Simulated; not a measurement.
# NiNb3N, PBE +U with spin-orbit coupling: a self-consistent calculation at fixed positions

Program: an electronic-structure code (development build), plane waves with its own PAW datasets. The cell is a known structure type with other elements put in, then strained and with its atoms displaced. It was generated, and needn't be a real material.

## Input

Lengths are in Å, energies in eV and positions fractional. Keys for the starting density, mixing and convergence are left out.

```yaml
crystal:
  lattice:
    - [4.150171, 0.044636, 0.015974]
    - [0.044636, 4.013042, -0.107666]
    - [0.015974, -0.107666, 4.182952]
  atoms:
    - { symbol: Ni, position: [0.985178, 0.991537, 0.980038], spin: 2, spin_axis: [0.00382, -0.02573, 0.99966] }
    - { symbol: Nb, position: [0.007063, 0.498656, 0.503085], spin: 1, spin_axis: [0.00382, -0.02573, 0.99966] }
    - { symbol: Nb, position: [0.525427, 0.008806, 0.505361], spin: 1, spin_axis: [0.00382, -0.02573, 0.99966] }
    - { symbol: Nb, position: [0.517498, 0.492842, 0.006076], spin: 1, spin_axis: [0.00382, -0.02573, 0.99966] }
    - { symbol: "N", position: [0.507284, 0.490224, 0.488669] }
kpoints:
  mp_grid: { grid: [4, 5, 4], shift: [0.0, 0.5, 0.0] }
magnetization:
  noncollinear: true
  spin_orbit: true
scf:
  occupations: { method: methfessel_paxton, width: 0.0808 }
hamiltonian:
  pseudopotentials: { kind: paw_fr }
  xc: pbe
  hubbard:
    projectors: all-electron-ortho-atomic
    sites: [{ species: Ni, l: d, u_eff: 6.95 }]
basis:
  ecutwfc: 420
```

## Result

- Free energy: -19882.6873 eV per cell, -3976.5375 eV per atom (its zero depends on the PAW datasets)
- Energy extrapolated to zero smearing: -19882.6877 eV per cell
- Valence electrons: 62
- k-points at the start of the run: 80
- Spin: spinor wavefunctions
- Total spin moment of the cell: about (-0.1, 0.2, 0.0) μB

Electrons near each atom are the smooth valence density's integral over a sphere (radii in Å: Ni 1.38, Nb 1.40, N 1.02). The spheres may overlap, only waves up to 11 Å⁻¹ are summed, and the values aren't ionic charges. The spin moments are the program's own, under a smooth weight round each atom that overlaps its neighbours', so an atom can show some of a neighbour's spin and they needn't add up to the total.

| Atom | Electrons | Spin moment (x, y, z), μB |
|---|---|---|
| Ni 1 | 17.63 | -0.06, 0.15, -0.03 |
| Nb 2 | 11.72 | 0.00, 0.00, -0.01 |
| Nb 3 | 11.91 | 0.00, 0.00, 0.01 |
| Nb 4 | 11.70 | -0.01, 0.01, 0.00 |
| N 5 | 5.43 | 0.00, 0.00, 0.00 |

Eigenvalues of the Hubbard occupation matrices (spin and orbital together):

- Ni 1 3d: 0.04 0.94 0.95 0.95 0.95 0.95 0.96 0.98 0.98 0.99

Long-wave Fourier components of the smooth valence density, as its integral over the cell times exp(-iG·r), in electrons:

| h k l | d, Å | Re | Im |
|---|---|---|---|
| 0 0 1 | 4.178 | 2.21 | 1.79 |
| 1 0 0 | 4.149 | 2.46 | 3.68 |
| 0 1 0 | 4.008 | 2.47 | -0.41 |
| 0 1 -1 | 2.972 | 10.1 | -1.23 |
| 1 0 1 | 2.957 | 9.82 | 3.15 |
| 1 0 -1 | 2.932 | 10.1 | -1.03 |
| 1 1 0 | 2.915 | 10.1 | 3.24 |
| 1 -1 0 | 2.851 | 10.0 | 0.19 |
| 0 1 1 | 2.819 | 9.85 | 3.24 |
| 1 1 -1 | 2.428 | 24.7 | -0.75 |
| 1 -1 1 | 2.404 | 24.1 | 0.03 |
| 1 1 1 | 2.356 | 23.2 | 0.94 |
| 1 -1 -1 | 2.309 | 23.2 | -1.56 |
| 0 0 2 | 2.089 | 24.9 | 2.28 |

This state isn't known to be the ground state.
